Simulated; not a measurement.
# O12K4, a composed functional: a self-consistent calculation at fixed positions

Program: an electronic-structure code (development build), plane waves with its own PAW datasets. The cell is a slab in vacuum. It was generated, and needn't be a real material.

## Input

Lengths are in Å, energies in eV and positions fractional. Keys for the starting density, mixing and convergence are left out.

```yaml
crystal:
  lattice:
    - [7.144043, 0.0, 0.0]
    - [-1.808926, -6.931868, 0.0]
    - [0.0, 0.0, 21.76932692]
  atoms:
    - { symbol: O, position: [0.312212, 0.133371, 0.60954236] }
    - { symbol: O, position: [0.666266, 0.889479, 0.4805137] }
    - { symbol: O, position: [0.20726, 0.344096, 0.46861617] }
    - { symbol: O, position: [0.831798, 0.592696, 0.59365303] }
    - { symbol: O, position: [0.18574, 0.963841, 0.60334335] }
    - { symbol: O, position: [0.543696, 0.960472, 0.5221571] }
    - { symbol: O, position: [0.339997, 0.525598, 0.47283337] }
    - { symbol: O, position: [0.960076, 0.530276, 0.5532642] }
    - { symbol: O, position: [0.831883, 0.028522, 0.47162309] }
    - { symbol: O, position: [0.852648, 0.65394, 0.39045764] }
    - { symbol: O, position: [0.673536, 0.460586, 0.60254566] }
    - { symbol: O, position: [0.273204, 0.228966, 0.42507818] }
    - { symbol: K, position: [0.358176, 0.6301, 0.60424368] }
    - { symbol: K, position: [0.16781, 0.846449, 0.47197598] }
    - { symbol: K, position: [0.864843, 0.14209, 0.59857534] }
    - { symbol: K, position: [0.651489, 0.34393, 0.47252007] }
kpoints:
  mp_grid: { grid: [3, 3, 1], shift: [0.0, 0.5, 0.0] }
magnetization:
  spin_polarized: false
scf:
  occupations: { method: fermi_dirac }
  lower_state_search: "off"
hamiltonian:
  pseudopotentials: { kind: paw }
  xc: { exchange: r2scan, correlation: pbesol }
efield:
  axis: 3
  dipole_correction: true
basis:
  ecutwfc: 500
```

## Result

- Free energy: -12992.8763 eV per cell, -812.0548 eV per atom (its zero depends on the PAW datasets)
- Energy extrapolated to zero smearing: -12992.4214 eV per cell
- Valence electrons: 108
- k-points at the start of the run: 5
- Spin: not polarised

Electrons near each atom are the smooth valence density's integral over a sphere (radii in Å: O 0.95, K 1.40). The spheres may overlap, only waves up to 11 Å⁻¹ are summed, and the values aren't ionic charges.

| Atom | Electrons |
|---|---|
| O 1 | 5.72 |
| O 2 | 5.78 |
| O 3 | 5.73 |
| O 4 | 5.98 |
| O 5 | 5.76 |
| O 6 | 5.63 |
| O 7 | 5.64 |
| O 8 | 5.66 |
| O 9 | 5.72 |
| O 10 | 5.23 |
| O 11 | 5.89 |
| O 12 | 5.59 |
| K 13 | 7.80 |
| K 14 | 7.82 |
| K 15 | 7.81 |
| K 16 | 7.83 |

Long-wave Fourier components of the smooth valence density, as the integral over the cell of the density times exp(-iG·r), in electrons:

| h k l | d, Å | Re | Im |
|---|---|---|---|
| 0 0 1 | 21.769 | -95.8 | 13.8 |
| 0 0 2 | 10.885 | 64.4 | -19.8 |
| 0 0 3 | 7.256 | -26.8 | 13.9 |
| 0 1 0 | 6.932 | -2.70 | -1.26 |
| 1 0 0 | 6.913 | 0.90 | 0.34 |
| 0 1 1 | 6.605 | 2.26 | 1.50 |
| 0 1 -1 | 6.605 | 1.01 | 1.11 |
| 1 0 1 | 6.588 | 0.25 | -1.23 |
| 1 0 -1 | 6.588 | -0.45 | 0.30 |
| 0 1 2 | 5.847 | 1.24 | -0.99 |
| 0 1 -2 | 5.847 | 1.01 | -1.60 |
| 1 0 2 | 5.835 | -1.05 | 1.19 |
| 1 0 -2 | 5.835 | -2.99 | 0.36 |
| 1 -1 0 | 5.661 | 2.79 | -7.33 |

This state isn't known to be the ground state.
